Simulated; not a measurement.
# I2La2, PBE: a self-consistent calculation at fixed positions

Program: an electronic-structure code (development build), plane waves with its own PAW datasets. The cell is disordered. It was generated, and needn't be a real material.

## Input

Lengths are in Å, energies in eV and positions fractional. Keys for the starting density, mixing and convergence are left out.

```yaml
crystal:
  lattice:
    - [5.296642, -0.465736, -0.583343]
    - [0.740306, 5.695177, 0.364774]
    - [0.521164, -0.229894, 4.72045]
  atoms:
    - { symbol: I, position: [0.841938, 0.520873, 0.562265] }
    - { symbol: I, position: [0.482774, 0.280668, 0.854087] }
    - { symbol: La, position: [0.295652, 0.788277, 0.823883] }
    - { symbol: La, position: [0.829754, 0.025563, 0.309851] }
kpoints:
  mp_grid: { grid: [4, 3, 4], shift: [0.5, 0.5, 0.5] }
magnetization:
  spin_polarized: false
scf:
  occupations: { method: fermi_dirac, width: 0.0506 }
  lower_state_search: "off"
hamiltonian:
  pseudopotentials: { kind: paw }
  xc: pbe
basis:
  ecutwfc: 420
```

## Result

- Free energy: -27526.5596 eV per cell, -6881.6399 eV per atom (its zero depends on the PAW datasets)
- Energy extrapolated to zero smearing: -27526.5307 eV per cell
- Valence electrons: 56
- k-points at the start of the run: 24
- Spin: not polarised

Electrons near each atom are the smooth valence density's integral over a sphere (radii in Å: I 1.40, La 1.40). The spheres may overlap, only waves up to 11 Å⁻¹ are summed, and the values aren't ionic charges.

| Atom | Electrons |
|---|---|
| I 1 | 15.25 |
| I 2 | 15.28 |
| La 3 | 8.27 |
| La 4 | 8.25 |

Long-wave Fourier components of the smooth valence density, as its integral over the cell times exp(-iG·r), in electrons:

| h k l | d, Å | Re | Im |
|---|---|---|---|
| 0 1 0 | 5.749 | -7.14 | -5.71 |
| 1 0 0 | 5.346 | -4.80 | 9.62 |
| 0 0 1 | 4.753 | -3.74 | 15.6 |
| 1 1 0 | 3.983 | 1.69 | 4.62 |
| 1 -1 0 | 3.850 | -5.41 | -16.9 |
| 0 1 1 | 3.716 | 11.3 | -16.0 |
| 0 1 -1 | 3.612 | 4.81 | 4.00 |
| 1 0 1 | 3.558 | -8.54 | -23.6 |
| 1 0 -1 | 3.546 | -20.2 | -3.35 |
| 1 1 1 | 3.088 | 7.10 | 10.4 |
| 1 1 -1 | 3.019 | 7.70 | 12.2 |
| 1 -1 -1 | 3.017 | -10.8 | 5.25 |
| 1 -1 1 | 2.967 | 17.9 | -2.59 |
| 0 2 0 | 2.874 | 0.70 | 1.72 |

This state isn't known to be the ground state.
